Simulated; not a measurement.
# Se2Bi4O4, PBE: a self-consistent calculation at fixed positions

Program: an electronic-structure code (development build), plane waves with its own PAW datasets. The cell is strained, with displaced atoms. It was generated, and needn't be a real material.

## Input

Lengths are in Å, energies in eV and positions fractional. Keys for the starting density, mixing and convergence are left out.

```yaml
crystal:
  lattice:
    - [-2.019982, 2.080104, 6.064672]
    - [3.85827, -0.025812, -0.049663]
    - [-0.051624, 8.109423, 0.050774]
  atoms:
    - { symbol: Se, position: [0.998069, 0.968081, 0.02547] }
    - { symbol: Se, position: [0.009023, 0.00722, 0.501837] }
    - { symbol: Bi, position: [0.707451, 0.348283, 0.345045] }
    - { symbol: Bi, position: [0.730174, 0.370704, 0.823685] }
    - { symbol: Bi, position: [0.297302, 0.673686, 0.198755] }
    - { symbol: Bi, position: [0.269678, 0.65731, 0.676225] }
    - { symbol: O, position: [0.988511, 0.935597, 0.275691] }
    - { symbol: O, position: [0.029394, 0.007677, 0.751314] }
    - { symbol: O, position: [0.012088, 0.537525, 0.009612] }
    - { symbol: O, position: [0.996222, 0.521687, 0.498185] }
kpoints:
  mp_grid: { grid: [3, 5, 3], shift: [0.0, 0.0, 0.0] }
magnetization:
  spin_polarized: false
scf:
  occupations: { method: tetrahedron }
  lower_state_search: "off"
hamiltonian:
  pseudopotentials: { kind: paw }
  xc: pbe
basis:
  ecutwfc: 420
```

## Result

- Free energy: -62781.7533 eV per cell, -6278.1753 eV per atom (its zero depends on the PAW datasets)
- Valence electrons: 116
- k-points at the start of the run: 23
- Spin: not polarised

Electrons near each atom are the smooth valence density's integral over a sphere (radii in Å: Se 1.40, Bi 1.40, O 0.95). The spheres may overlap, only waves up to 11 Å⁻¹ are summed, and the values aren't ionic charges.

| Atom | Electrons |
|---|---|
| Se 1 | 15.79 |
| Se 2 | 15.77 |
| Bi 3 | 12.67 |
| Bi 4 | 12.64 |
| Bi 5 | 12.65 |
| Bi 6 | 12.67 |
| O 7 | 5.73 |
| O 8 | 5.64 |
| O 9 | 5.80 |
| O 10 | 5.76 |

Long-wave Fourier components of the smooth valence density, as the integral over the cell of the density times exp(-iG·r), in electrons:

| h k l | d, Å | Re | Im |
|---|---|---|---|
| 0 0 1 | 7.656 | -4.32 | -2.36 |
| 1 0 0 | 6.025 | 40.3 | -1.42 |
| 1 0 1 | 5.743 | -0.25 | 1.73 |
| 1 0 -1 | 4.121 | -0.46 | 0.08 |
| 1 0 2 | 3.857 | -0.95 | 0.03 |
| 0 0 2 | 3.828 | 1.18 | 0.21 |
| 1 -1 0 | 3.701 | -2.18 | -7.95 |
| 0 1 0 | 3.646 | 2.22 | 6.89 |
| 1 -1 1 | 3.478 | 0.58 | -3.06 |
| 0 1 1 | 3.422 | 3.20 | 0.69 |
| 1 -1 -1 | 3.203 | 0.70 | -0.06 |
| 2 0 1 | 3.184 | 4.26 | -1.55 |
| 0 1 -1 | 3.176 | -2.90 | 5.62 |
| 2 0 0 | 3.013 | 9.93 | -1.98 |

This state isn't known to be the ground state.
